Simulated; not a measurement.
# BAs, LDA: a self-consistent calculation at fixed positions

Program: an electronic-structure code (development build), plane waves with its own PAW datasets. The cell is a known structure type with other elements put in, at an estimated volume, with no exact symmetry. It was generated, and needn't be a real material.

## Input

Lengths are in Å, energies in eV and positions fractional. Keys for the starting density, mixing and convergence are left out.

```yaml
crystal:
  lattice:
    - [0.05577582, 2.44872389, 2.49687248]
    - [2.48861074, 0.02627989, 2.52636942]
    - [2.49549316, 2.48510224, 0.01939747]
  atoms:
    - { symbol: B, position: [0.001328, 0.978915, 0.998054] }
    - { symbol: As, position: [0.544773, 0.472495, 0.511823] }
kpoints:
  mp_grid: { grid: [6, 6, 6], shift: [0.5, 0.5, 0.0] }
magnetization:
  spin_polarized: false
scf:
  occupations: { method: fermi_dirac }
  lower_state_search: "off"
hamiltonian:
  pseudopotentials: { kind: paw }
  xc: lda
basis:
  ecutwfc: 420
```

## Result

- Free energy: -4921.2070 eV per cell, -2460.6035 eV per atom (its zero depends on the PAW datasets)
- Energy extrapolated to zero smearing: -4921.1853 eV per cell
- Valence electrons: 18
- k-points at the start of the run: 108
- Spin: not polarised

Electrons near each atom are the smooth valence density's integral over a sphere (radii in Å: B 1.15, As 1.40). The spheres may overlap, only waves up to 11 Å⁻¹ are summed, and the values aren't ionic charges.

| Atom | Electrons |
|---|---|
| B 1 | 2.36 |
| As 2 | 13.92 |

Long-wave Fourier components of the smooth valence density, as its integral over the cell times exp(-iG·r), in electrons:

| h k l | d, Å | Re | Im |
|---|---|---|---|
| 1 1 1 | 2.895 | -8.41 | 1.96 |
| 0 0 1 | 2.865 | -8.50 | 0.74 |
| 0 1 0 | 2.853 | -8.37 | -1.51 |
| 1 0 0 | 2.808 | -8.06 | 2.67 |
| 1 1 0 | 2.502 | 9.54 | -0.83 |
| 0 1 1 | 2.463 | 9.42 | 0.97 |
| 1 0 1 | 2.453 | 8.88 | -2.97 |
| 1 2 1 | 1.773 | 6.46 | 0.00 |
| 1 1 2 | 1.761 | 6.20 | -1.54 |
| 0 1 -1 | 1.755 | 6.17 | 1.53 |
| 2 1 1 | 1.748 | 5.70 | -2.72 |
| 1 0 -1 | 1.738 | 6.19 | -1.26 |
| 1 -1 0 | 1.716 | 5.58 | -2.66 |
| 2 2 1 | 1.514 | -4.92 | 1.52 |

This state isn't known to be the ground state.
